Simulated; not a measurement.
# Pb2Ti2O6, PBE +U: a self-consistent calculation at fixed positions

Program: an electronic-structure code (development build), plane waves with its own PAW datasets. The cell matches entry 2107523 of the Crystallography Open Database, at 0.999 times its volume per atom.

## Input

Lengths are in Å, energies in eV and positions fractional. Keys for the starting density, mixing and convergence are left out.

```yaml
crystal:
  lattice:
    - [7.82177071, 0.0, 0.0]
    - [0.0, 3.91088536, 0.0]
    - [0.0, 0.0, 4.12344108]
  atoms:
    - { symbol: Pb, position: [0.0, 0.0, 0.0], spin: 0.0 }
    - { symbol: Pb, position: [0.5, 0.0, 0.0], spin: 0.0 }
    - { symbol: Ti, position: [0.25, 0.5, 0.5347], spin: 1.0 }
    - { symbol: Ti, position: [0.75, 0.5, 0.5347], spin: 1.0 }
    - { symbol: O, position: [0.25, 0.5, 0.102], spin: 0.0 }
    - { symbol: O, position: [0.75, 0.5, 0.102], spin: 0.0 }
    - { symbol: O, position: [0.25, 0.0, 0.605], spin: 0.0 }
    - { symbol: O, position: [0.75, 0.0, 0.605], spin: 0.0 }
    - { symbol: O, position: [0.0, 0.5, 0.605], spin: 0.0 }
    - { symbol: O, position: [0.5, 0.5, 0.605], spin: 0.0 }
kpoints:
  mp_grid: { grid: [3, 5, 5], shift: [0.5, 0.0, 0.0] }
magnetization:
  spin_polarized: true
scf:
  occupations: { method: cold, width: 0.0215 }
  lower_state_search: "off"
hamiltonian:
  pseudopotentials: { kind: paw }
  xc: pbe
  hubbard:
    projectors: all-electron-ortho-atomic
    sites: [{ species: Ti, l: d, u_eff: 6.28 }]
basis:
  ecutwfc: 420
```

## Result

- Free energy: -32214.3215 eV per cell, -3221.4322 eV per atom (its zero depends on the PAW datasets)
- Energy extrapolated to zero smearing: -32214.3215 eV per cell
- Valence electrons: 88
- k-points at the start of the run: 18
- Spin: collinear, with every site's spin moment under 0.01 μB

Electrons near each atom are the smooth valence density's integral over a sphere (radii in Å: Pb 1.40, Ti 1.40, O 0.95). The spheres may overlap, only waves up to 11 Å⁻¹ are summed, and the values aren't ionic charges.

| Atom | Electrons |
|---|---|
| Pb 1 | 11.84 |
| Pb 2 | 11.84 |
| Ti 3 | 11.85 |
| Ti 4 | 11.85 |
| O 5 | 5.73 |
| O 6 | 5.73 |
| O 7 | 5.74 |
| O 8 | 5.74 |
| O 9 | 5.74 |
| O 10 | 5.74 |

Long-wave Fourier components of the smooth valence density, as its integral over the cell times exp(-iG·r), in electrons:

| h k l | d, Å | Re | Im |
|---|---|---|---|
| 0 0 1 | 4.123 | -5.83 | 10.2 |
| 0 1 0 | 3.911 | -8.48 | 0.00 |
| 2 0 0 | 3.911 | -8.48 | 0.00 |
| 0 1 1 | 2.838 | 20.3 | 2.29 |
| 0 1 -1 | 2.838 | 20.3 | -2.29 |
| 2 0 1 | 2.838 | 20.3 | 2.29 |
| 2 0 -1 | 2.838 | 20.3 | -2.29 |
| 2 1 0 | 2.765 | 18.3 | 0.00 |
| 2 -1 0 | 2.765 | 18.3 | 0.00 |
| 2 1 1 | 2.297 | 17.1 | -10.9 |
| 2 1 -1 | 2.297 | 17.1 | 10.9 |
| 2 -1 1 | 2.297 | 17.1 | -10.9 |
| 2 -1 -1 | 2.297 | 17.1 | 10.9 |
| 0 0 2 | 2.062 | 22.9 | -22.7 |

This state isn't known to be the ground state.
